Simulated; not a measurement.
# HfIr3, a composed functional: a self-consistent calculation at fixed positions

Program: an electronic-structure code (development build), plane waves with its own PAW datasets. The cell is a crystal's, with a point defect. It was generated, and needn't be a real material.

## Input

Lengths are in Å, energies in eV and positions fractional. Keys for the starting density, mixing and convergence are left out.

```yaml
crystal:
  lattice:
    - [4.057714, -0.084015, -0.027628]
    - [-0.084015, 4.058136, -0.07715]
    - [-0.027628, -0.07715, 3.88069]
  atoms:
    - { symbol: Hf, position: [0.010829, 0.527907, 0.514288] }
    - { symbol: Ir, position: [0.514235, 0.992617, 0.511773] }
    - { symbol: Ir, position: [0.493881, 0.516002, 0.002157] }
    - { symbol: Ir, position: [0.990277, 0.011958, 0.007842] }
kpoints:
  mp_grid: { grid: [5, 5, 5], shift: [0.5, 0.5, 0.0] }
magnetization:
  spin_polarized: false
scf:
  occupations: { method: fermi_dirac }
  lower_state_search: "off"
hamiltonian:
  pseudopotentials: { kind: paw }
  xc:
    exchange: { pbe: { weight: 1.0, kappa: 1.281, mu: 0.2203 } }
    correlation: pbesol
basis:
  ecutwfc: 420
```

## Result

- Free energy: -51634.4111 eV per cell, -12908.6028 eV per atom (its zero depends on the PAW datasets)
- Energy extrapolated to zero smearing: -51634.3602 eV per cell
- Valence electrons: 77
- k-points at the start of the run: 63
- Spin: not polarised

Electrons near each atom are the smooth valence density's integral over a sphere (radii in Å: Hf 1.40, Ir 1.40). The spheres may overlap, only waves up to 11 Å⁻¹ are summed, and the values aren't ionic charges.

| Atom | Electrons |
|---|---|
| Hf 1 | 24.25 |
| Ir 2 | 16.08 |
| Ir 3 | 16.09 |
| Ir 4 | 16.09 |

Long-wave Fourier components of the smooth valence density, as its integral over the cell times exp(-iG·r), in electrons:

| h k l | d, Å | Re | Im |
|---|---|---|---|
| 1 0 0 | 4.055 | 7.92 | 0.00 |
| 0 1 0 | 4.053 | -7.60 | 4.49 |
| 0 0 1 | 3.878 | -7.78 | 1.95 |
| 1 -1 0 | 2.929 | -7.38 | 2.16 |
| 0 1 -1 | 2.859 | 7.40 | -2.01 |
| 1 0 -1 | 2.824 | -7.37 | 0.03 |
| 1 1 0 | 2.808 | -6.82 | 3.72 |
| 1 0 1 | 2.782 | -7.21 | 0.98 |
| 0 1 1 | 2.749 | 6.69 | -4.16 |
| 1 -1 1 | 2.357 | 36.3 | 0.28 |
| 1 -1 -1 | 2.318 | 35.3 | 4.75 |
| 1 1 -1 | 2.317 | 35.6 | -2.03 |
| 1 1 1 | 2.235 | 33.3 | -6.20 |
| 2 0 0 | 2.027 | 29.4 | -1.53 |

This state isn't known to be the ground state.
